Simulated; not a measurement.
# HI2Cs2Br4, PBE with spin-orbit coupling: a self-consistent calculation at fixed positions

Program: an electronic-structure code (development build), plane waves with its own PAW datasets. The cell is a known structure type with other elements put in, at an estimated volume. It was generated, and needn't be a real material.

## Input

Lengths are in Å, energies in eV and positions fractional. Keys for the starting density, mixing and convergence are left out.

```yaml
crystal:
  lattice:
    - [-4.275241, 4.275241, 4.575227]
    - [4.275241, -4.275241, 4.575227]
    - [4.275241, 4.275241, -4.575227]
  atoms:
    - { symbol: H, position: [0.0, 0.0, 0.0] }
    - { symbol: I, position: [0.34815, 0.34815, 0.0] }
    - { symbol: I, position: [0.65185, 0.65185, 0.0] }
    - { symbol: Cs, position: [0.75, 0.25, 0.5] }
    - { symbol: Cs, position: [0.25, 0.75, 0.5] }
    - { symbol: Br, position: [0.20356, 0.20356, 0.40712] }
    - { symbol: Br, position: [0.20356, 0.79644, 0.0] }
    - { symbol: Br, position: [0.79644, 0.79644, 0.59288] }
    - { symbol: Br, position: [0.79644, 0.20356, 0.0] }
kpoints:
  mp_grid: { grid: [3, 3, 3], shift: [0.5, 0.5, 0.5] }
magnetization:
  noncollinear: true
  spin_orbit: true
scf:
  occupations: { method: gaussian, width: 0.0211 }
hamiltonian:
  pseudopotentials: { kind: paw_fr }
  xc: pbe
basis:
  ecutwfc: 420
```

## Result

- Free energy: -37536.7555 eV per cell, -4170.7506 eV per atom (its zero depends on the PAW datasets)
- Energy extrapolated to zero smearing: -37536.7543 eV per cell
- Valence electrons: 81
- k-points at the start of the run: 6
- Spin: spinor wavefunctions, with every site's spin moment under 0.01 μB

Electrons near each atom are the smooth valence density's integral over a sphere (radii in Å: H 0.66, I 1.40, Cs 1.40, Br 1.40). The spheres may overlap, only waves up to 11 Å⁻¹ are summed, and the values aren't ionic charges.

| Atom | Electrons |
|---|---|
| H 1 | 0.37 |
| I 2 | 14.95 |
| I 3 | 14.95 |
| Cs 4 | 6.68 |
| Cs 5 | 6.68 |
| Br 6 | 5.96 |
| Br 7 | 5.96 |
| Br 8 | 5.96 |
| Br 9 | 5.96 |

Long-wave Fourier components of the smooth valence density, as its integral over the cell times exp(-iG·r), in electrons:

| h k l | d, Å | Re | Im |
|---|---|---|---|
| 0 1 0 | 6.247 | -9.56 | 0.00 |
| 0 1 -1 | 6.247 | -9.56 | 0.00 |
| 1 0 0 | 6.247 | -9.56 | 0.00 |
| 1 0 -1 | 6.247 | -9.56 | 0.00 |
| 0 0 1 | 6.046 | 18.7 | 0.00 |
| 1 -1 0 | 6.046 | 18.7 | 0.00 |
| 1 1 -1 | 4.575 | 0.61 | 0.00 |
| 1 -1 1 | 4.275 | 20.7 | 0.00 |
| 1 -1 -1 | 4.275 | 20.7 | 0.00 |
| 0 2 -1 | 3.648 | 2.46 | 0.00 |
| 1 1 0 | 3.648 | 2.46 | 0.00 |
| 1 1 -2 | 3.648 | 2.46 | 0.00 |
| 2 0 -1 | 3.648 | 2.46 | 0.00 |
| 0 1 1 | 3.528 | -16.2 | 0.00 |

This state isn't known to be the ground state.
